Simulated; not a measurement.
# Ta2Cu2N4, r2SCAN: a self-consistent calculation at fixed positions

Program: an electronic-structure code (development build), plane waves with its own PAW datasets. The cell is a slab in vacuum. It was generated, and needn't be a real material.

## Input

Lengths are in Å, energies in eV and positions fractional. Keys for the starting density, mixing and convergence are left out.

```yaml
crystal:
  lattice:
    - [3.169423, 0.0, 0.0]
    - [-1.419344, 6.174952, 0.0]
    - [0.0, 0.0, 21.25923371]
  atoms:
    - { symbol: Ta, position: [0.865938, 0.432701, 0.47966312] }
    - { symbol: Ta, position: [0.351861, 0.364017, 0.60017374] }
    - { symbol: Cu, position: [0.126658, 0.98326, 0.41540906], spin: 1.0 }
    - { symbol: Cu, position: [0.573762, 0.902535, 0.54333401], spin: -1.0 }
    - { symbol: "N", position: [0.303242, 0.325688, 0.42733825] }
    - { symbol: "N", position: [0.751114, 0.246422, 0.56082498] }
    - { symbol: "N", position: [0.948685, 0.633428, 0.39982627] }
    - { symbol: "N", position: [0.43654, 0.546828, 0.52951054] }
kpoints:
  mp_grid: { grid: [6, 3, 1], shift: [0.0, 0.5, 0.0] }
magnetization:
  spin_polarized: true
scf:
  occupations: { method: methfessel_paxton, width: 0.0394 }
hamiltonian:
  pseudopotentials: { kind: paw }
  xc: r2scan
efield:
  axis: 3
  dipole_correction: true
basis:
  ecutwfc: 500
```

## Result

- Free energy: -34684.4833 eV per cell, -4335.5604 eV per atom (its zero depends on the PAW datasets)
- Energy extrapolated to zero smearing: -34684.4834 eV per cell
- Valence electrons: 84
- k-points at the start of the run: 10
- Spin: collinear
- Total spin moment of the cell: about -0.2 μB

Electrons near each atom are the smooth valence density's integral over a sphere (radii in Å: Ta 1.40, Cu 1.40, N 1.02). The spheres may overlap, only waves up to 11 Å⁻¹ are summed, and the values aren't ionic charges. The spin moments are the program's own, from other spheres that don't overlap.

| Atom | Electrons | Spin moment, μB |
|---|---|---|
| Ta 1 | 11.82 | 0.06 |
| Ta 2 | 11.93 | 0.21 |
| Cu 3 | 18.15 | -0.06 |
| Cu 4 | 18.13 | 0.00 |
| N 5 | 4.84 | -0.19 |
| N 6 | 5.26 | -0.01 |
| N 7 | 4.44 | -1.04 |
| N 8 | 5.22 | -0.03 |

Long-wave Fourier components of the smooth valence density, as the integral over the cell of the density times exp(-iG·r), in electrons:

| h k l | d, Å | Re | Im |
|---|---|---|---|
| 0 0 1 | 21.259 | -75.3 | -1.02 |
| 0 0 2 | 10.630 | 52.8 | 1.57 |
| 0 0 3 | 7.086 | -24.1 | -0.77 |
| 0 1 0 | 6.175 | 5.57 | -4.36 |
| 0 1 1 | 5.930 | -1.17 | -2.58 |
| 0 1 -1 | 5.930 | -9.07 | 9.08 |
| 0 1 2 | 5.339 | -1.71 | 8.15 |
| 0 1 -2 | 5.339 | 8.65 | -9.09 |
| 0 0 4 | 5.315 | -1.67 | -2.19 |
| 0 1 3 | 4.655 | 2.35 | -9.40 |
| 0 1 -3 | 4.655 | -2.66 | 4.13 |
| 0 0 5 | 4.252 | 18.6 | 7.31 |
| 0 1 4 | 4.028 | -1.54 | 5.41 |
| 0 1 -4 | 4.028 | -7.90 | 4.07 |

This state isn't known to be the ground state.
